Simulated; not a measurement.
# Sr2Cd4, PBE with spin-orbit coupling: a self-consistent calculation at fixed positions

Program: an electronic-structure code (development build), plane waves with its own PAW datasets. The cell matches entry 1524728 of the Crystallography Open Database, at 1.036 times its volume per atom.

## Input

Lengths are in Å, energies in eV and positions fractional. Keys for the starting density, mixing and convergence are left out.

```yaml
crystal:
  lattice:
    - [-2.553358, 4.052178, 4.276343]
    - [5.106716, 0.0, 0.0]
    - [2.553358, 4.052178, -4.276343]
  atoms:
    - { symbol: Sr, position: [0.3, 0.05, 0.2] }
    - { symbol: Sr, position: [0.7, 0.95, 0.8] }
    - { symbol: Cd, position: [0.89, 0.335, 0.22] }
    - { symbol: Cd, position: [0.28, 0.335, 0.61] }
    - { symbol: Cd, position: [0.11, 0.665, 0.78] }
    - { symbol: Cd, position: [0.72, 0.665, 0.39] }
kpoints:
  mp_grid: { grid: [3, 4, 3], shift: [0.0, 0.0, 0.0] }
magnetization:
  noncollinear: true
  spin_orbit: true
scf:
  occupations: { method: methfessel_paxton, width: 0.1384 }
hamiltonian:
  pseudopotentials: { kind: paw_fr }
  xc: pbe
basis:
  ecutwfc: 420
```

## Result

- Free energy: -40120.3896 eV per cell, -6686.7316 eV per atom (its zero depends on the PAW datasets)
- Energy extrapolated to zero smearing: -40120.3896 eV per cell
- Valence electrons: 100
- k-points at the start of the run: 14
- Spin: spinor wavefunctions, with every site's spin moment under 0.01 μB

Electrons near each atom are the smooth valence density's integral over a sphere (radii in Å: Sr 1.40, Cd 1.40). The spheres may overlap, only waves up to 11 Å⁻¹ are summed, and the values aren't ionic charges.

| Atom | Electrons |
|---|---|
| Sr 1 | 7.99 |
| Sr 2 | 7.99 |
| Cd 3 | 18.75 |
| Cd 4 | 18.75 |
| Cd 5 | 18.75 |
| Cd 6 | 18.75 |

Long-wave Fourier components of the smooth valence density, as its integral over the cell times exp(-iG·r), in electrons:

| h k l | d, Å | Re | Im |
|---|---|---|---|
| 0 0 1 | 5.883 | -16.0 | 0.00 |
| 1 0 0 | 5.883 | 16.0 | 0.00 |
| 0 1 0 | 4.385 | -21.0 | 0.00 |
| 1 -1 -1 | 4.385 | -20.9 | 0.00 |
| 1 0 -1 | 4.276 | -20.9 | 0.00 |
| 1 0 1 | 4.052 | 36.7 | 0.00 |
| 0 1 -1 | 3.039 | 21.5 | 0.00 |
| 1 1 0 | 3.039 | -21.5 | 0.00 |
| 1 -1 -2 | 3.039 | 21.5 | 0.00 |
| 2 -1 -1 | 3.039 | -21.5 | 0.00 |
| 0 1 2 | 2.976 | -29.6 | 0.00 |
| 1 1 1 | 2.976 | -29.6 | 0.00 |
| 1 -1 1 | 2.976 | -29.6 | 0.00 |
| 2 -1 0 | 2.976 | -29.6 | 0.00 |

This state isn't known to be the ground state.
